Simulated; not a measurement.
# Cu2P8, PBE: a self-consistent calculation at fixed positions

Program: an electronic-structure code (development build), plane waves with its own PAW datasets. The cell is a known structure type with other elements put in, then strained and with its atoms displaced. It was generated, and needn't be a real material.

## Input

Lengths are in Å, energies in eV and positions fractional. Keys for the starting density, mixing and convergence are left out.

```yaml
crystal:
  lattice:
    - [5.082256, 0.014133, -0.016954]
    - [0.013919, 4.936591, -0.007961]
    - [1.191104, -0.008209, 7.343229]
  atoms:
    - { symbol: Cu, position: [0.969133, 0.026688, 0.981956] }
    - { symbol: Cu, position: [0.078892, 0.48099, 0.492952] }
    - { symbol: P, position: [0.223533, 0.279362, 0.756496] }
    - { symbol: P, position: [0.745998, 0.826467, 0.726124] }
    - { symbol: P, position: [0.733687, 0.673023, 0.234558] }
    - { symbol: P, position: [0.250401, 0.223421, 0.238661] }
    - { symbol: P, position: [0.399622, 0.894961, 0.380777] }
    - { symbol: P, position: [0.58337, 0.419974, 0.084928] }
    - { symbol: P, position: [0.605847, 0.114997, 0.633957] }
    - { symbol: P, position: [0.398433, 0.573642, 0.908354] }
kpoints:
  mp_grid: { grid: [4, 4, 3], shift: [0.0, 0.0, 0.5] }
magnetization:
  spin_polarized: false
scf:
  occupations: { method: fermi_dirac }
  lower_state_search: "off"
hamiltonian:
  pseudopotentials: { kind: paw }
  xc: pbe
basis:
  ecutwfc: 420
```

## Result

- Free energy: -19291.5457 eV per cell, -1929.1546 eV per atom (its zero depends on the PAW datasets)
- Energy extrapolated to zero smearing: -19291.4907 eV per cell
- Valence electrons: 78
- k-points at the start of the run: 26
- Spin: not polarised

Electrons near each atom are the smooth valence density's integral over a sphere (radii in Å: Cu 1.40, P 1.39). The spheres may overlap, only waves up to 11 Å⁻¹ are summed, and the values aren't ionic charges.

| Atom | Electrons |
|---|---|
| Cu 1 | 18.33 |
| Cu 2 | 18.37 |
| P 3 | 4.86 |
| P 4 | 5.06 |
| P 5 | 5.01 |
| P 6 | 4.82 |
| P 7 | 4.73 |
| P 8 | 5.67 |
| P 9 | 5.23 |
| P 10 | 5.16 |

Long-wave Fourier components of the smooth valence density, as its integral over the cell times exp(-iG·r), in electrons:

| h k l | d, Å | Re | Im |
|---|---|---|---|
| 0 0 1 | 7.347 | 1.40 | 1.62 |
| 1 0 0 | 5.019 | 20.7 | -5.01 |
| 0 1 0 | 4.936 | -0.94 | -5.78 |
| 1 0 1 | 4.485 | -0.98 | 12.3 |
| 0 1 -1 | 4.104 | 23.0 | -5.51 |
| 0 1 1 | 4.091 | 25.9 | 2.88 |
| 1 0 -1 | 3.871 | 2.18 | 8.39 |
| 0 0 2 | 3.674 | 23.3 | 3.63 |
| 1 1 0 | 3.530 | -4.06 | 5.96 |
| 1 -1 0 | 3.509 | 8.10 | 15.1 |
| 1 1 1 | 3.325 | 27.8 | -2.81 |
| 1 -1 1 | 3.314 | 26.3 | -1.93 |
| 1 0 2 | 3.214 | 31.2 | 0.09 |
| 1 1 -1 | 3.056 | 36.5 | -7.23 |

This state isn't known to be the ground state.
